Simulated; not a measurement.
# S8Tb4Mn2, PBE: a self-consistent calculation at fixed positions

Program: an electronic-structure code (development build), plane waves with its own PAW datasets. The cell is a known structure type with other elements put in, then strained and with its atoms displaced. It was generated, and needn't be a real material.

## Input

Lengths are in Å, energies in eV and positions fractional. Keys for the starting density, mixing and convergence are left out.

```yaml
crystal:
  lattice:
    - [0.082574, 5.583396, 5.43726]
    - [5.669322, 0.11168, 5.408155]
    - [5.751833, 5.636802, 0.029169]
  atoms:
    - { symbol: S, position: [0.256023, 0.259977, 0.265273] }
    - { symbol: S, position: [0.264454, 0.743875, 0.761463] }
    - { symbol: S, position: [0.272493, 0.25433, 0.742754] }
    - { symbol: S, position: [0.736124, 0.271058, 0.729897] }
    - { symbol: S, position: [0.769042, 0.2227, 0.269198] }
    - { symbol: S, position: [0.776461, 0.722498, 0.722923] }
    - { symbol: S, position: [0.277469, 0.721702, 0.253792] }
    - { symbol: S, position: [0.758024, 0.769863, 0.252405] }
    - { symbol: Tb, position: [0.536412, 0.480359, 0.502089] }
    - { symbol: Tb, position: [0.00615, 0.494724, 0.506062] }
    - { symbol: Tb, position: [0.464935, 0.520754, 0.009296] }
    - { symbol: Tb, position: [0.547041, 0.015358, 0.468212] }
    - { symbol: Mn, position: [0.109864, 0.113254, 0.14073] }
    - { symbol: Mn, position: [0.897543, 0.845728, 0.881849] }
kpoints:
  mp_grid: { grid: [3, 3, 3], shift: [0.5, 0.0, 0.5] }
magnetization:
  spin_polarized: false
scf:
  occupations: { method: fermi_dirac }
  lower_state_search: "off"
hamiltonian:
  pseudopotentials: { kind: paw }
  xc: pbe
basis:
  ecutwfc: 420
```

## Result

- Free energy: -54782.8860 eV per cell, -3913.0633 eV per atom (its zero depends on the PAW datasets)
- Energy extrapolated to zero smearing: -54781.1745 eV per cell
- Valence electrons: 154
- k-points at the start of the run: 14
- Spin: not polarised

Electrons near each atom are the smooth valence density's integral over a sphere (radii in Å: S 1.32, Tb 1.40, Mn 1.40). The spheres may overlap, only waves up to 11 Å⁻¹ are summed, and the values aren't ionic charges.

| Atom | Electrons |
|---|---|
| S 1 | 5.37 |
| S 2 | 5.38 |
| S 3 | 5.30 |
| S 4 | 5.42 |
| S 5 | 5.59 |
| S 6 | 5.38 |
| S 7 | 5.40 |
| S 8 | 5.38 |
| Tb 9 | 17.00 |
| Tb 10 | 16.96 |
| Tb 11 | 16.99 |
| Tb 12 | 17.06 |
| Mn 13 | 14.16 |
| Mn 14 | 14.01 |

Long-wave Fourier components of the smooth valence density, as its integral over the cell times exp(-iG·r), in electrons:

| h k l | d, Å | Re | Im |
|---|---|---|---|
| 1 1 1 | 6.482 | 16.5 | -2.15 |
| 0 0 1 | 6.435 | -16.9 | -4.76 |
| 1 0 0 | 6.359 | -11.2 | 3.78 |
| 0 1 0 | 6.313 | -16.5 | 0.21 |
| 0 1 1 | 5.667 | -1.63 | 2.08 |
| 1 0 1 | 5.552 | 2.05 | -9.12 |
| 1 1 0 | 5.408 | 2.78 | 8.00 |
| 1 1 2 | 4.026 | -24.0 | -0.38 |
| 1 0 -1 | 3.913 | 21.6 | -13.1 |
| 1 2 1 | 3.912 | -23.7 | -3.78 |
| 1 -1 0 | 3.909 | 21.7 | 0.93 |
| 2 1 1 | 3.895 | -21.9 | -3.45 |
| 0 1 -1 | 3.854 | 23.4 | 15.1 |
| 1 2 2 | 3.427 | -42.6 | 0.98 |

This state isn't known to be the ground state.
